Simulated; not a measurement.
# Br8In2Li2, a composed functional: a self-consistent calculation at fixed positions

Program: an electronic-structure code (development build), plane waves with its own PAW datasets. The cell is a known structure type with other elements put in, then strained and with its atoms displaced. It was generated, and needn't be a real material.

## Input

Lengths are in Å, energies in eV and positions fractional. Keys for the starting density, mixing and convergence are left out.

```yaml
crystal:
  lattice:
    - [10.816547, 0.068728, 5.729241]
    - [0.023272, 4.107017, 0.005408]
    - [-3.527781, -0.012352, 5.748359]
  atoms:
    - { symbol: Br, position: [0.120698, 0.988544, 0.30479] }
    - { symbol: Br, position: [0.38689, 0.475725, 0.178822] }
    - { symbol: Br, position: [0.88036, 0.028147, 0.684748] }
    - { symbol: Br, position: [0.618799, 0.53309, 0.817743] }
    - { symbol: In, position: [0.996103, 0.988656, 0.00634] }
    - { symbol: In, position: [0.498444, 0.50259, 0.51574] }
    - { symbol: Br, position: [0.142649, 0.321693, 0.846797] }
    - { symbol: Br, position: [0.355479, 0.85584, 0.657747] }
    - { symbol: Br, position: [0.858636, 0.671596, 0.17233] }
    - { symbol: Br, position: [0.645311, 0.161482, 0.341828] }
    - { symbol: Li, position: [0.9941, 0.477969, 0.499448] }
    - { symbol: Li, position: [0.500263, 0.008488, 0.005353] }
kpoints:
  mp_grid: { grid: [2, 5, 3], shift: [0.0, 0.0, 0.0] }
magnetization:
  spin_polarized: false
scf:
  occupations: { method: fermi_dirac }
  lower_state_search: "off"
hamiltonian:
  pseudopotentials: { kind: paw }
  xc:
    exchange: { pbe: { weight: 1.0, kappa: 0.598, mu: 0.2745 } }
    correlation: pbe
basis:
  ecutwfc: 420
```

## Result

- Free energy: -34136.9967 eV per cell, -2844.7497 eV per atom (its zero depends on the PAW datasets)
- Energy extrapolated to zero smearing: -34136.9967 eV per cell
- Valence electrons: 88
- k-points at the start of the run: 16
- Spin: not polarised

Electrons near each atom are the smooth valence density's integral over a sphere (radii in Å: Br 1.40, In 1.40, Li 1.40). The spheres may overlap, only waves up to 11 Å⁻¹ are summed, and the values aren't ionic charges.

| Atom | Electrons |
|---|---|
| Br 1 | 6.12 |
| Br 2 | 6.09 |
| Br 3 | 6.10 |
| Br 4 | 6.13 |
| In 5 | 11.53 |
| In 6 | 11.48 |
| Br 7 | 6.08 |
| Br 8 | 6.08 |
| Br 9 | 6.11 |
| Br 10 | 6.06 |
| Li 11 | 2.41 |
| Li 12 | 2.45 |

Long-wave Fourier components of the smooth valence density, as its integral over the cell times exp(-iG·r), in electrons:

| h k l | d, Å | Re | Im |
|---|---|---|---|
| 1 0 0 | 12.215 | -0.05 | 0.41 |
| 0 0 1 | 6.731 | 0.39 | 0.07 |
| 2 0 0 | 6.107 | 23.5 | 0.84 |
| 1 0 -1 | 6.059 | 16.9 | 1.19 |
| 1 0 1 | 5.744 | 18.3 | -2.06 |
| 2 0 -1 | 4.673 | 0.60 | -0.86 |
| 2 0 1 | 4.387 | 0.45 | -0.28 |
| 0 1 0 | 4.107 | 1.11 | -0.18 |
| 3 0 0 | 4.072 | -0.39 | 0.45 |
| 1 1 0 | 3.906 | 20.2 | -0.32 |
| 1 -1 0 | 3.880 | 21.4 | -0.24 |
| 3 0 -1 | 3.586 | 14.6 | 0.80 |
| 0 1 -1 | 3.510 | 10.8 | 1.48 |
| 0 1 1 | 3.501 | 11.1 | -0.26 |

This state isn't known to be the ground state.
